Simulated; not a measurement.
# NH3, r2SCAN: a self-consistent calculation at fixed positions

Program: an electronic-structure code (development build), plane waves with its own PAW datasets. The system is an isolated atom, molecule or cluster in a periodic box.

## Input

Lengths are in Å, energies in eV and positions fractional. Keys for the starting density, mixing and convergence are left out.

```yaml
crystal:
  lattice:
    - [10.264459, 0.0, 0.0]
    - [0.0, 10.378596, 0.0]
    - [0.0, 0.0, 9.299343]
  atoms:
    - { symbol: "N", position: [0.524100244, 0.485854954, 0.529193022] }
    - { symbol: H, position: [0.573460653, 0.421848542, 0.470806978] }
    - { symbol: H, position: [0.426539347, 0.480195831, 0.489570398] }
    - { symbol: H, position: [0.561593491, 0.578151458, 0.504404622] }
kpoints:
  mp_grid: { grid: [1, 1, 1], shift: [0.0, 0.0, 0.0] }
magnetization:
  spin_polarized: false
scf:
  occupations: { method: gaussian, width: 0.0314 }
  lower_state_search: "off"
hamiltonian:
  pseudopotentials: { kind: paw }
  xc: r2scan
basis:
  ecutwfc: 500
```

## Result

- Free energy: -433.5391 eV per cell, -108.3848 eV per atom (its zero depends on the PAW datasets)
- Energy extrapolated to zero smearing: -433.5391 eV per cell
- Valence electrons: 8
- k-points at the start of the run: 1
- Spin: not polarised

Electrons near each atom are the smooth valence density's integral over a sphere (radii in Å: N 1.02, H 0.66). The spheres may overlap, only waves up to 11 Å⁻¹ are summed, and the values aren't ionic charges.

| Atom | Electrons |
|---|---|
| N 1 | 5.38 |
| H 2 | 1.01 |
| H 3 | 0.87 |
| H 4 | 0.89 |

Long-wave Fourier components of the smooth valence density, as its integral over the cell times exp(-iG·r), in electrons:

| h k l | d, Å | Re | Im |
|---|---|---|---|
| 0 1 0 | 10.379 | -7.50 | -0.58 |
| 1 0 0 | 10.264 | -7.43 | 1.10 |
| 0 0 1 | 9.299 | -7.46 | 0.84 |
| 1 1 0 | 7.298 | 7.04 | -0.46 |
| 1 -1 0 | 7.298 | 6.92 | -1.53 |
| 0 1 1 | 6.926 | 7.04 | -0.28 |
| 0 1 -1 | 6.926 | 6.97 | 1.35 |
| 1 0 1 | 6.892 | 6.81 | -1.83 |
| 1 0 -1 | 6.892 | 7.05 | -0.21 |
| 1 1 1 | 5.741 | -6.49 | 1.21 |
| 1 1 -1 | 5.741 | -6.65 | -0.34 |
| 1 -1 1 | 5.741 | -6.31 | 2.21 |
| 1 -1 -1 | 5.741 | -6.62 | 0.62 |
| 0 2 0 | 5.189 | 6.21 | 1.03 |

This state isn't known to be the ground state.
